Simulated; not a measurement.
# Si2Cu2Ca, PBE: a self-consistent calculation at fixed positions

Program: an electronic-structure code (development build), plane waves with its own PAW datasets. The cell is a crystal's, with a point defect. It was generated, and needn't be a real material.

## Input

Lengths are in Å, energies in eV and positions fractional. Keys for the starting density, mixing and convergence are left out.

```yaml
crystal:
  lattice:
    - [-0.056942, 4.171058, -0.002778]
    - [4.185261, -0.056942, 0.040274]
    - [2.014316, 2.060496, -5.069369]
  atoms:
    - { symbol: Si, position: [0.407459, 0.356192, 0.24454] }
    - { symbol: Si, position: [0.623888, 0.630521, 0.75321] }
    - { symbol: Cu, position: [0.062413, 0.05626, 0.962199] }
    - { symbol: Ca, position: [0.769926, 0.274446, 0.510183] }
    - { symbol: Cu, position: [0.252894, 0.736209, 0.515687] }
kpoints:
  mp_grid: { grid: [5, 5, 4], shift: [0.0, 0.5, 0.5] }
magnetization:
  spin_polarized: false
scf:
  occupations: { method: fermi_dirac }
  lower_state_search: "off"
hamiltonian:
  pseudopotentials: { kind: paw }
  xc: pbe
basis:
  ecutwfc: 420
```

## Result

- Free energy: -16335.1213 eV per cell, -3267.0243 eV per atom (its zero depends on the PAW datasets)
- Energy extrapolated to zero smearing: -16335.0740 eV per cell
- Valence electrons: 56
- k-points at the start of the run: 50
- Spin: not polarised

Electrons near each atom are the smooth valence density's integral over a sphere (radii in Å: Si 1.40, Cu 1.40, Ca 1.40). The spheres may overlap, only waves up to 11 Å⁻¹ are summed, and the values aren't ionic charges.

| Atom | Electrons |
|---|---|
| Si 1 | 3.33 |
| Si 2 | 3.44 |
| Cu 3 | 18.06 |
| Ca 4 | 9.10 |
| Cu 5 | 18.71 |

Long-wave Fourier components of the smooth valence density, as its integral over the cell times exp(-iG·r), in electrons:

| h k l | d, Å | Re | Im |
|---|---|---|---|
| 0 0 1 | 5.087 | -8.17 | 6.24 |
| 0 1 0 | 3.896 | 10.2 | 3.54 |
| 1 0 1 | 3.860 | 14.0 | 6.95 |
| 1 0 0 | 3.857 | 12.5 | -15.1 |
| 0 1 1 | 3.843 | 14.3 | -11.4 |
| 1 -1 0 | 2.994 | -3.51 | 0.51 |
| 1 1 1 | 2.914 | -5.05 | -4.85 |
| 0 1 -1 | 2.660 | 15.4 | -16.0 |
| 1 0 2 | 2.632 | 12.9 | -7.37 |
| 1 0 -1 | 2.630 | 10.4 | 0.41 |
| 0 1 2 | 2.610 | 14.4 | 10.4 |
| 1 -1 1 | 2.597 | 31.2 | -0.18 |
| 1 -1 -1 | 2.564 | 31.3 | -3.35 |
| 0 0 2 | 2.544 | 28.8 | 2.88 |

This state isn't known to be the ground state.
